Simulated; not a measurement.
# F6Sn10, PBE: a self-consistent calculation at fixed positions

Program: an electronic-structure code (development build), plane waves with its own PAW datasets. The cell is a known structure type with other elements put in, at an estimated volume. It was generated, and needn't be a real material.

## Input

Lengths are in Å, energies in eV and positions fractional. Keys for the starting density, mixing and convergence are left out.

```yaml
crystal:
  lattice:
    - [4.726933, 3.787621, 0.0]
    - [4.726933, -3.787621, 0.0]
    - [0.0, 0.0, -9.622668]
  atoms:
    - { symbol: F, position: [0.12713, 0.87287, 0.75] }
    - { symbol: F, position: [0.87287, 0.12713, 0.25] }
    - { symbol: F, position: [0.29353, 0.29353, 0.0] }
    - { symbol: F, position: [0.70647, 0.70647, 0.5] }
    - { symbol: F, position: [0.70647, 0.70647, 0.0] }
    - { symbol: F, position: [0.29353, 0.29353, 0.5] }
    - { symbol: Sn, position: [0.99518, 0.42812, 0.75] }
    - { symbol: Sn, position: [0.00482, 0.57188, 0.25] }
    - { symbol: Sn, position: [0.42812, 0.99518, 0.25] }
    - { symbol: Sn, position: [0.57188, 0.00482, 0.75] }
    - { symbol: Sn, position: [0.80619, 0.19381, 0.54603] }
    - { symbol: Sn, position: [0.19381, 0.80619, 0.04603] }
    - { symbol: Sn, position: [0.19381, 0.80619, 0.45397] }
    - { symbol: Sn, position: [0.80619, 0.19381, 0.95397] }
    - { symbol: Sn, position: [0.51965, 0.48035, 0.75] }
    - { symbol: Sn, position: [0.48035, 0.51965, 0.25] }
kpoints:
  mp_grid: { grid: [3, 3, 2], shift: [0.0, 0.0, 0.0] }
magnetization:
  spin_polarized: false
scf:
  occupations: { method: fermi_dirac, width: 0.0958 }
  lower_state_search: "off"
hamiltonian:
  pseudopotentials: { kind: paw }
  xc: pbe
basis:
  ecutwfc: 420
```

## Result

- Free energy: -65083.9735 eV per cell, -4067.7483 eV per atom (its zero depends on the PAW datasets)
- Energy extrapolated to zero smearing: -65083.8198 eV per cell
- Valence electrons: 182
- k-points at the start of the run: 8
- Spin: not polarised

Electrons near each atom are the smooth valence density's integral over a sphere (radii in Å: F 0.96, Sn 1.40). The spheres may overlap, only waves up to 11 Å⁻¹ are summed, and the values aren't ionic charges.

| Atom | Electrons |
|---|---|
| F 1 | 6.58 |
| F 2 | 6.58 |
| F 3 | 6.59 |
| F 4 | 6.59 |
| F 5 | 6.59 |
| F 6 | 6.59 |
| Sn 7 | 12.15 |
| Sn 8 | 12.15 |
| Sn 9 | 12.15 |
| Sn 10 | 12.15 |
| Sn 11 | 12.15 |
| Sn 12 | 12.15 |
| Sn 13 | 12.15 |
| Sn 14 | 12.15 |
| Sn 15 | 12.21 |
| Sn 16 | 12.21 |

Long-wave Fourier components of the smooth valence density, as its integral over the cell times exp(-iG·r), in electrons:

| h k l | d, Å | Re | Im |
|---|---|---|---|
| 0 1 0 | 5.912 | -2.67 | 0.00 |
| 1 0 0 | 5.912 | -2.67 | 0.00 |
| 0 1 1 | 5.037 | 15.9 | 0.00 |
| 0 1 -1 | 5.037 | -15.9 | 0.00 |
| 1 0 1 | 5.037 | -15.9 | 0.00 |
| 1 0 -1 | 5.037 | 15.9 | 0.00 |
| 0 0 2 | 4.811 | -15.9 | 0.00 |
| 1 1 0 | 4.727 | 17.3 | 0.00 |
| 1 -1 0 | 3.788 | -21.7 | 0.00 |
| 0 1 2 | 3.732 | 13.3 | 0.00 |
| 0 1 -2 | 3.732 | 13.3 | 0.00 |
| 1 0 2 | 3.732 | 13.3 | 0.00 |
| 1 0 -2 | 3.732 | 13.3 | 0.00 |
| 1 -1 1 | 3.524 | -5.41 | 0.00 |

This state isn't known to be the ground state.
